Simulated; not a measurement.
# CoNbSn, PBE: a self-consistent calculation at fixed positions

Program: an electronic-structure code (development build), plane waves with its own PAW datasets. The cell is strained, with displaced atoms. It was generated, and needn't be a real material.

## Input

Lengths are in Å, energies in eV and positions fractional. Keys for the starting density, mixing and convergence are left out.

```yaml
crystal:
  lattice:
    - [-0.018329, 3.020547, 3.016492]
    - [3.002042, -0.021917, 3.020081]
    - [2.987134, 3.009227, -0.007009]
  atoms:
    - { symbol: Co, position: [0.470443, 0.484491, 0.602324] }
    - { symbol: Nb, position: [0.927001, 0.962964, 0.056689] }
    - { symbol: Sn, position: [0.24412, 0.246984, 0.296869] }
kpoints:
  mp_grid: { grid: [5, 5, 5], shift: [0.0, 0.5, 0.0] }
magnetization:
  spin_polarized: false
scf:
  occupations: { method: fermi_dirac }
  lower_state_search: "off"
hamiltonian:
  pseudopotentials: { kind: paw }
  xc: pbe
basis:
  ecutwfc: 420
```

## Result

- Free energy: -15699.9150 eV per cell, -5233.3050 eV per atom (its zero depends on the PAW datasets)
- Energy extrapolated to zero smearing: -15699.8650 eV per cell
- Valence electrons: 44
- k-points at the start of the run: 63
- Spin: not polarised

Electrons near each atom are the smooth valence density's integral over a sphere (radii in Å: Co 1.39, Nb 1.40, Sn 1.40). The spheres may overlap, only waves up to 11 Å⁻¹ are summed, and the values aren't ionic charges.

| Atom | Electrons |
|---|---|
| Co 1 | 16.74 |
| Nb 2 | 11.48 |
| Sn 3 | 12.97 |

Long-wave Fourier components of the smooth valence density, as the integral over the cell of the density times exp(-iG·r), in electrons:

| h k l | d, Å | Re | Im |
|---|---|---|---|
| 0 1 0 | 3.499 | -5.67 | -8.68 |
| 1 0 0 | 3.494 | -5.97 | -8.16 |
| 0 0 1 | 3.476 | -6.11 | -3.34 |
| 1 1 1 | 3.466 | -3.07 | 16.3 |
| 1 0 1 | 3.026 | 10.1 | -2.78 |
| 1 1 0 | 3.022 | 9.14 | 7.46 |
| 0 1 1 | 3.004 | 9.59 | -5.15 |
| 1 -1 0 | 2.143 | 19.8 | 1.92 |
| 0 1 -1 | 2.142 | 16.3 | 10.9 |
| 2 1 1 | 2.134 | 18.4 | 0.11 |
| 1 0 -1 | 2.131 | 15.0 | 12.3 |
| 1 2 1 | 2.129 | 18.8 | -1.58 |
| 1 1 2 | 2.120 | 14.4 | -11.4 |
| 1 -1 1 | 1.830 | -5.68 | -0.13 |

This state isn't known to be the ground state. Spin polarisation was switched off, and a magnetic state may lie much lower.
